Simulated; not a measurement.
# Eu2As2Mn2F2, r2SCAN: a self-consistent calculation at fixed positions

Program: an electronic-structure code (development build), plane waves with its own PAW datasets. The cell is strained, with displaced atoms. It was generated, and needn't be a real material.

## Input

Lengths are in Å, energies in eV and positions fractional. Keys for the starting density, mixing and convergence are left out.

```yaml
crystal:
  lattice:
    - [4.13149, 0.014026, 0.083037]
    - [0.014026, 4.195764, 0.089771]
    - [0.18298, 0.197819, 9.153567]
  atoms:
    - { symbol: Eu, position: [0.539781, 0.051672, 0.341395] }
    - { symbol: Eu, position: [0.01577, 0.499903, 0.655207] }
    - { symbol: As, position: [0.960843, 0.494825, 0.178448] }
    - { symbol: As, position: [0.508396, 0.018822, 0.830736] }
    - { symbol: Mn, position: [0.065343, 0.958785, 0.00421] }
    - { symbol: Mn, position: [0.501654, 0.497968, 0.995995] }
    - { symbol: F, position: [0.540677, 0.484511, 0.472382] }
    - { symbol: F, position: [0.02099, 0.029298, 0.497413] }
kpoints:
  mp_grid: { grid: [4, 4, 2], shift: [0.5, 0.0, 0.5] }
magnetization:
  spin_polarized: false
scf:
  occupations: { method: fermi_dirac }
  lower_state_search: standard
hamiltonian:
  pseudopotentials: { kind: paw }
  xc: r2scan
basis:
  ecutwfc: 500
```

## Result

- Free energy: -36708.3456 eV per cell, -4588.5432 eV per atom (its zero depends on the PAW datasets)
- Energy extrapolated to zero smearing: -36708.0991 eV per cell
- Valence electrons: 108
- k-points at the start of the run: 16
- Spin: not polarised

Electrons near each atom are the smooth valence density's integral over a sphere (radii in Å: Eu 1.40, As 1.40, Mn 1.40, F 0.96). The spheres may overlap, only waves up to 11 Å⁻¹ are summed, and the values aren't ionic charges.

| Atom | Electrons |
|---|---|
| Eu 1 | 14.70 |
| Eu 2 | 14.62 |
| As 3 | 14.16 |
| As 4 | 14.18 |
| Mn 5 | 14.31 |
| Mn 6 | 14.27 |
| F 7 | 6.76 |
| F 8 | 6.74 |

Long-wave Fourier components of the smooth valence density, as its integral over the cell times exp(-iG·r), in electrons:

| h k l | d, Å | Re | Im |
|---|---|---|---|
| 0 0 1 | 9.142 | 11.1 | -1.89 |
| 0 0 2 | 4.571 | 13.1 | 2.96 |
| 0 1 0 | 4.193 | -1.20 | -4.52 |
| 1 0 0 | 4.129 | -0.88 | 1.38 |
| 0 1 1 | 3.874 | -1.64 | 7.91 |
| 1 0 1 | 3.821 | 3.16 | -5.74 |
| 0 1 -1 | 3.751 | 2.92 | 3.60 |
| 1 0 -1 | 3.708 | -7.70 | -3.61 |
| 0 1 2 | 3.158 | 4.81 | 35.4 |
| 1 0 2 | 3.127 | -3.29 | -43.5 |
| 0 0 3 | 3.047 | 9.64 | -0.70 |
| 0 1 -2 | 3.026 | -3.20 | -27.9 |
| 1 0 -2 | 3.005 | 1.34 | 30.3 |
| 1 1 0 | 2.950 | -5.89 | 0.95 |

This state isn't known to be the ground state.
